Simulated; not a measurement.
# ClH, r2SCAN: a self-consistent calculation at fixed positions

Program: an electronic-structure code (development build), plane waves with its own PAW datasets. The cell is a crystal's, with a point defect. It was generated, and needn't be a real material.

## Input

Lengths are in Å, energies in eV and positions fractional. Keys for the starting density, mixing and convergence are left out.

```yaml
crystal:
  lattice:
    - [-2.665178, 2.768261, 0.0175]
    - [2.648747, 0.002629, 2.903348]
    - [2.629175, 2.7328, 0.020378]
  atoms:
    - { symbol: Cl, position: [0.975725, 0.982474, 0.016438] }
    - { symbol: H, position: [0.516317, 0.032048, 0.504474] }
kpoints:
  mp_grid: { grid: [6, 6, 6], shift: [0.5, 0.0, 0.0] }
magnetization:
  spin_polarized: false
scf:
  occupations: { method: fermi_dirac }
  lower_state_search: "off"
hamiltonian:
  pseudopotentials: { kind: paw }
  xc: r2scan
basis:
  ecutwfc: 500
```

## Result

- Free energy: -1097.0569 eV per cell, -548.5285 eV per atom (its zero depends on the PAW datasets)
- Energy extrapolated to zero smearing: -1097.0526 eV per cell
- Valence electrons: 8
- k-points at the start of the run: 108
- Spin: not polarised

Electrons near each atom are the smooth valence density's integral over a sphere (radii in Å: Cl 1.28, H 0.66). The spheres may overlap, only waves up to 11 Å⁻¹ are summed, and the values aren't ionic charges.

| Atom | Electrons |
|---|---|
| Cl 1 | 5.95 |
| H 2 | 0.28 |

Long-wave Fourier components of the smooth valence density, as its integral over the cell times exp(-iG·r), in electrons:

| h k l | d, Å | Re | Im |
|---|---|---|---|
| 1 0 0 | 3.215 | 3.30 | 0.64 |
| 1 -1 0 | 3.189 | 3.31 | 0.12 |
| 0 1 1 | 3.188 | 3.32 | 0.14 |
| 0 0 1 | 3.158 | 3.25 | -0.37 |
| 0 1 0 | 2.902 | 3.57 | 0.27 |
| 1 0 1 | 2.750 | 3.30 | 0.09 |
| 1 -1 -1 | 2.647 | 3.08 | 0.44 |
| 1 1 1 | 2.010 | 1.53 | 0.14 |
| 1 -1 1 | 1.982 | 1.48 | -0.07 |
| 1 -2 -1 | 1.957 | 1.42 | 0.11 |
| 1 0 -1 | 1.954 | 1.38 | 0.29 |
| 2 -1 0 | 1.920 | 1.32 | 0.22 |
| 0 1 2 | 1.895 | 1.26 | -0.15 |
| 1 1 0 | 1.734 | 0.54 | 0.23 |

This state isn't known to be the ground state.
